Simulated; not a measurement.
# Nb3Ga4, r2SCAN: a self-consistent calculation at fixed positions

Program: an electronic-structure code (development build), plane waves with its own PAW datasets. The cell is a known structure type with other elements put in, at an estimated volume. It was generated, and needn't be a real material.

## Input

Lengths are in Å, energies in eV and positions fractional. Keys for the starting density, mixing and convergence are left out.

```yaml
crystal:
  lattice:
    - [0.0, 0.0, 3.729843]
    - [3.929593, 0.0, 0.0]
    - [1.964796, 8.810373, -1.864922]
  atoms:
    - { symbol: Nb, position: [0.18, 0.82, 0.36] }
    - { symbol: Nb, position: [0.82, 0.18, 0.64] }
    - { symbol: Nb, position: [0.5, 0.0, 0.0] }
    - { symbol: Ga, position: [0.944, 0.556, 0.888] }
    - { symbol: Ga, position: [0.056, 0.444, 0.112] }
    - { symbol: Ga, position: [0.376, 0.624, 0.752] }
    - { symbol: Ga, position: [0.624, 0.376, 0.248] }
kpoints:
  mp_grid: { grid: [5, 5, 2], shift: [0.5, 0.5, 0.5] }
magnetization:
  spin_polarized: false
scf:
  occupations: { method: methfessel_paxton, width: 0.0788 }
  lower_state_search: "off"
hamiltonian:
  pseudopotentials: { kind: paw }
  xc: r2scan
basis:
  ecutwfc: 500
```

## Result

- Free energy: -28849.0761 eV per cell, -4121.2966 eV per atom (its zero depends on the PAW datasets)
- Energy extrapolated to zero smearing: -28849.0761 eV per cell
- Valence electrons: 91
- k-points at the start of the run: 25
- Spin: not polarised

Electrons near each atom are the smooth valence density's integral over a sphere (radii in Å: Nb 1.40, Ga 1.40). The spheres may overlap, only waves up to 11 Å⁻¹ are summed, and the values aren't ionic charges.

| Atom | Electrons |
|---|---|
| Nb 1 | 10.88 |
| Nb 2 | 10.88 |
| Nb 3 | 11.13 |
| Ga 4 | 13.09 |
| Ga 5 | 13.09 |
| Ga 6 | 12.53 |
| Ga 7 | 12.53 |

Long-wave Fourier components of the smooth valence density, as its integral over the cell times exp(-iG·r), in electrons:

| h k l | d, Å | Re | Im |
|---|---|---|---|
| 0 0 1 | 8.810 | 15.8 | 0.00 |
| 0 0 2 | 4.405 | -12.2 | 0.00 |
| 0 1 0 | 3.835 | -18.1 | 0.00 |
| 0 1 1 | 3.835 | -18.1 | 0.00 |
| 1 0 -1 | 3.649 | 3.31 | 0.00 |
| 1 0 0 | 3.649 | 3.30 | 0.00 |
| 0 1 2 | 3.266 | -2.98 | 0.00 |
| 0 1 -1 | 3.266 | -2.97 | 0.00 |
| 1 0 1 | 3.149 | 1.55 | 0.00 |
| 1 0 -2 | 3.149 | 1.54 | 0.00 |
| 0 0 3 | 2.937 | 8.04 | 0.00 |
| 1 -1 -1 | 2.705 | 5.65 | 0.00 |
| 1 1 0 | 2.705 | 5.68 | 0.00 |
| 0 1 3 | 2.624 | 30.1 | 0.00 |

This state isn't known to be the ground state.
